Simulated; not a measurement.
# LaIn3, PBE with spin-orbit coupling: a self-consistent calculation at fixed positions

Program: an electronic-structure code (development build), plane waves with its own PAW datasets. The cell is a known structure type with other elements put in, at an estimated volume. It was generated, and needn't be a real material.

## Input

Lengths are in Å, energies in eV and positions fractional. Keys for the starting density, mixing and convergence are left out.

```yaml
crystal:
  lattice:
    - [4.634104, 0.0, 0.0]
    - [0.0, 4.634104, 0.0]
    - [0.0, 0.0, 4.634104]
  atoms:
    - { symbol: La, position: [0.0, 0.0, 0.0] }
    - { symbol: In, position: [0.0, 0.5, 0.5] }
    - { symbol: In, position: [0.5, 0.0, 0.5] }
    - { symbol: In, position: [0.5, 0.5, 0.0] }
kpoints:
  mp_grid: { grid: [4, 4, 4], shift: [0.0, 0.0, 0.0] }
magnetization:
  noncollinear: true
  spin_orbit: true
scf:
  occupations: { method: fermi_dirac }
hamiltonian:
  pseudopotentials: { kind: paw_fr }
  xc: pbe
basis:
  ecutwfc: 420
```

## Result

- Free energy: -23056.5373 eV per cell, -5764.1343 eV per atom (its zero depends on the PAW datasets)
- Energy extrapolated to zero smearing: -23056.5008 eV per cell
- Valence electrons: 50
- k-points at the start of the run: 10
- Spin: spinor wavefunctions, with every site's spin moment under 0.01 μB

Electrons near each atom are the smooth valence density's integral over a sphere (radii in Å: La 1.40, In 1.40). The spheres may overlap, only waves up to 11 Å⁻¹ are summed, and the values aren't ionic charges.

| Atom | Electrons |
|---|---|
| La 1 | 8.33 |
| In 2 | 11.51 |
| In 3 | 11.51 |
| In 4 | 11.51 |

Long-wave Fourier components of the smooth valence density, as its integral over the cell times exp(-iG·r), in electrons:

| h k l | d, Å | Re | Im |
|---|---|---|---|
| 0 0 1 | 4.634 | -3.13 | 0.00 |
| 0 1 0 | 4.634 | -3.13 | 0.00 |
| 1 0 0 | 4.634 | -3.13 | 0.00 |
| 0 1 1 | 3.277 | -3.60 | 0.00 |
| 0 1 -1 | 3.277 | -3.60 | 0.00 |
| 1 0 1 | 3.277 | -3.60 | 0.00 |
| 1 0 -1 | 3.277 | -3.60 | 0.00 |
| 1 1 0 | 3.277 | -3.60 | 0.00 |
| 1 -1 0 | 3.277 | -3.60 | 0.00 |
| 1 1 1 | 2.675 | 23.4 | 0.00 |
| 1 1 -1 | 2.675 | 23.4 | 0.00 |
| 1 -1 1 | 2.675 | 23.4 | 0.00 |
| 1 -1 -1 | 2.675 | 23.4 | 0.00 |
| 0 0 2 | 2.317 | 19.5 | 0.00 |

This state isn't known to be the ground state.
